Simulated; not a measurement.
# LiMnO2, a composed functional: a self-consistent calculation at fixed positions

Program: an electronic-structure code (development build), plane waves with its own PAW datasets. The cell is a known structure type with other elements put in, at an estimated volume. It was generated, and needn't be a real material.

## Input

Lengths are in Å, energies in eV and positions fractional. Keys for the starting density, mixing and convergence are left out.

```yaml
crystal:
  lattice:
    - [1.45990045, 2.52862066, 0.0]
    - [-1.45990045, 2.52862066, 0.0]
    - [0.0, -1.68574677, 4.85824783]
  atoms:
    - { symbol: Li, position: [0.0, 0.0, 0.0] }
    - { symbol: Mn, position: [0.5, 0.5, 0.5], spin: 4.5 }
    - { symbol: O, position: [0.2397, 0.2397, 0.7191] }
    - { symbol: O, position: [0.7603, 0.7603, 0.2809] }
kpoints:
  mp_grid: { grid: [7, 7, 4], shift: [0, 0, 0] }
magnetization:
  spin_polarized: true
scf:
  occupations: { method: methfessel_paxton, width: 0.2012 }
hamiltonian:
  pseudopotentials: { kind: paw }
  xc:
    exchange: pbe
    correlation: pbe
    exx: { coeff: 0.335, omega: 0.277 }
basis:
  ecutwfc: 420
```

## Result

- Free energy: -5239.6568 eV per cell, -1309.9142 eV per atom (its zero depends on the PAW datasets)
- Energy extrapolated to zero smearing: -5239.6568 eV per cell
- Valence electrons: 30
- k-points at the start of the run: 60
- Spin: collinear
- Total spin moment of the cell: about 4.0 μB

Electrons near each atom are the smooth valence density's integral over a sphere (radii in Å: Li 1.40, Mn 1.40, O 0.95). The spheres may overlap, only waves up to 11 Å⁻¹ are summed, and the values aren't ionic charges. The spin moments are the program's own, from other spheres that don't overlap.

| Atom | Electrons | Spin moment, μB |
|---|---|---|
| Li 1 | 3.15 | 0.00 |
| Mn 2 | 15.12 | 3.42 |
| O 3 | 5.81 | 0.08 |
| O 4 | 5.81 | 0.08 |

Long-wave Fourier components of the smooth valence density, as its integral over the cell times exp(-iG·r), in electrons:

| h k l | d, Å | Re | Im |
|---|---|---|---|
| 0 0 1 | 4.858 | -12.3 | 0.00 |
| 1 0 0 | 2.491 | -6.83 | 0.00 |
| 0 1 0 | 2.491 | -6.83 | 0.00 |
| 1 1 -1 | 2.491 | -6.86 | 0.00 |
| 0 0 2 | 2.429 | 3.45 | 0.00 |
| 1 0 -1 | 2.389 | 2.91 | 0.00 |
| 0 1 -1 | 2.389 | 2.91 | 0.00 |
| 1 1 0 | 2.389 | 2.89 | 0.00 |
| 1 0 1 | 2.077 | 15.5 | 0.00 |
| 0 1 1 | 2.077 | 15.5 | 0.00 |
| 1 1 -2 | 2.077 | 15.6 | 0.00 |
| 1 0 -2 | 1.910 | -3.90 | 0.00 |
| 0 1 -2 | 1.910 | -3.90 | 0.00 |
| 1 1 1 | 1.910 | -3.84 | 0.00 |

This state isn't known to be the ground state.
